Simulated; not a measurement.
# Zn2Pt2, r2SCAN: a self-consistent calculation at fixed positions

Program: an electronic-structure code (development build), plane waves with its own PAW datasets. The cell is a known structure type with other elements put in, then strained and with its atoms displaced. It was generated, and needn't be a real material.

## Input

Lengths are in Å, energies in eV and positions fractional. Keys for the starting density, mixing and convergence are left out.

```yaml
crystal:
  lattice:
    - [4.037136, 0.002671, -0.048066]
    - [0.002671, 4.026563, -0.038161]
    - [-0.039227, -0.031143, 3.299879]
  atoms:
    - { symbol: Zn, position: [0.03334, 0.545792, 0.453115] }
    - { symbol: Zn, position: [0.526898, 0.025071, 0.499905] }
    - { symbol: Pt, position: [0.99144, 0.019619, 0.986865] }
    - { symbol: Pt, position: [0.489565, 0.517682, 0.035563] }
kpoints:
  mp_grid: { grid: [5, 5, 6], shift: [0.0, 0.0, 0.5] }
magnetization:
  spin_polarized: false
scf:
  occupations: { method: fermi_dirac }
  lower_state_search: "off"
hamiltonian:
  pseudopotentials: { kind: paw }
  xc: r2scan
basis:
  ecutwfc: 500
```

## Result

- Free energy: -31726.8256 eV per cell, -7931.7064 eV per atom (its zero depends on the PAW datasets)
- Energy extrapolated to zero smearing: -31726.8048 eV per cell
- Valence electrons: 60
- k-points at the start of the run: 75
- Spin: not polarised

Electrons near each atom are the smooth valence density's integral over a sphere (radii in Å: Zn 1.40, Pt 1.40). The spheres may overlap, only waves up to 11 Å⁻¹ are summed, and the values aren't ionic charges.

| Atom | Electrons |
|---|---|
| Zn 1 | 11.85 |
| Zn 2 | 11.76 |
| Pt 3 | 17.28 |
| Pt 4 | 17.31 |

Long-wave Fourier components of the smooth valence density, as its integral over the cell times exp(-iG·r), in electrons:

| h k l | d, Å | Re | Im |
|---|---|---|---|
| 1 0 0 | 4.036 | -0.07 | -0.54 |
| 0 1 0 | 4.026 | 0.26 | 1.07 |
| 0 0 1 | 3.299 | 5.94 | -4.27 |
| 1 1 0 | 2.852 | 5.72 | 5.42 |
| 1 -1 0 | 2.849 | 4.01 | 3.12 |
| 1 0 -1 | 2.584 | 1.25 | -0.50 |
| 0 1 -1 | 2.576 | -1.31 | -5.99 |
| 0 1 1 | 2.528 | 0.60 | 3.88 |
| 1 0 1 | 2.525 | -0.05 | 0.74 |
| 1 1 -1 | 2.190 | 25.9 | -6.90 |
| 1 -1 -1 | 2.160 | 27.3 | 1.96 |
| 1 -1 1 | 2.152 | 27.2 | 3.90 |
| 1 1 1 | 2.126 | 26.8 | -5.29 |
| 2 0 0 | 2.018 | 24.8 | -3.21 |

This state isn't known to be the ground state.
